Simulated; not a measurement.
# Cu2F6Na2, r2SCAN +U: a self-consistent calculation at fixed positions

Program: an electronic-structure code (development build), plane waves with its own PAW datasets. The cell is a known structure type with other elements put in, at an estimated volume. It was generated, and needn't be a real material.

## Input

Lengths are in Å, energies in eV and positions fractional. Keys for the starting density, mixing and convergence are left out.

```yaml
crystal:
  lattice:
    - [0.0, 4.16541286, 4.16541286]
    - [4.16541286, 0.0, 4.16541286]
    - [4.16541286, 4.16541286, 0.0]
  atoms:
    - { symbol: Cu, position: [0.0, 0.0, 0.0], spin: 1.0 }
    - { symbol: Cu, position: [0.5, 0.5, 0.5], spin: -1.0 }
    - { symbol: F, position: [0.75, 0.25, 0.25] }
    - { symbol: F, position: [0.25, 0.75, 0.75] }
    - { symbol: F, position: [0.25, 0.75, 0.25] }
    - { symbol: F, position: [0.75, 0.25, 0.75] }
    - { symbol: F, position: [0.25, 0.25, 0.75] }
    - { symbol: F, position: [0.75, 0.75, 0.25] }
    - { symbol: Na, position: [0.25, 0.25, 0.25] }
    - { symbol: Na, position: [0.75, 0.75, 0.75] }
kpoints:
  mp_grid: { grid: [4, 4, 4], shift: [0.0, 0.0, 0.0] }
magnetization:
  spin_polarized: true
scf:
  occupations: { method: gaussian, width: 0.0108 }
hamiltonian:
  pseudopotentials: { kind: paw }
  xc: r2scan
  hubbard:
    projectors: all-electron-ortho-atomic
    sites: [{ species: Cu, l: d, u_eff: 3.14 }]
basis:
  ecutwfc: 500
```

## Result

- Free energy: -21101.3602 eV per cell, -2110.1360 eV per atom (its zero depends on the PAW datasets)
- Energy extrapolated to zero smearing: -21101.3602 eV per cell
- Valence electrons: 98
- k-points at the start of the run: 36 (the crystal's symmetry wasn't imposed)
- Spin: collinear
- Total spin moment of the cell: about 0.0 μB

Electrons near each atom are the smooth valence density's integral over a sphere (radii in Å: Cu 1.40, F 0.96, Na 1.40). The spheres may overlap, only waves up to 11 Å⁻¹ are summed, and the values aren't ionic charges. The spin moments are the program's own, from other spheres that don't overlap.

| Atom | Electrons | Spin moment, μB |
|---|---|---|
| Cu 1 | 18.29 | 0.82 |
| Cu 2 | 18.29 | -0.82 |
| F 3 | 6.71 | -0.04 |
| F 4 | 6.71 | -0.04 |
| F 5 | 6.71 | 0.04 |
| F 6 | 6.71 | 0.04 |
| F 7 | 6.72 | 0.00 |
| F 8 | 6.72 | 0.00 |
| Na 9 | 7.98 | 0.00 |
| Na 10 | 7.98 | 0.00 |

Long-wave Fourier components of the smooth valence density, as the integral over the cell of the density times exp(-iG·r), in electrons:

| h k l | d, Å | Re | Im |
|---|---|---|---|
| 0 1 1 | 4.165 | 29.9 | 0.00 |
| 1 0 1 | 4.165 | 29.9 | 0.00 |
| 1 1 0 | 4.165 | 29.8 | 0.00 |
| 0 1 -1 | 2.945 | 30.6 | 0.00 |
| 1 0 -1 | 2.945 | 30.6 | 0.00 |
| 1 1 2 | 2.945 | 30.7 | 0.00 |
| 1 2 1 | 2.945 | 30.6 | 0.00 |
| 1 -1 0 | 2.945 | 30.7 | 0.00 |
| 2 1 1 | 2.945 | 30.6 | 0.00 |
| 0 1 2 | 2.512 | -0.08 | 0.00 |
| 0 2 1 | 2.512 | -0.08 | 0.00 |
| 1 0 2 | 2.512 | 0.08 | 0.00 |
| 1 2 2 | 2.512 | -0.08 | 0.00 |
| 1 -1 1 | 2.512 | 0.08 | 0.00 |

This state isn't known to be the ground state.
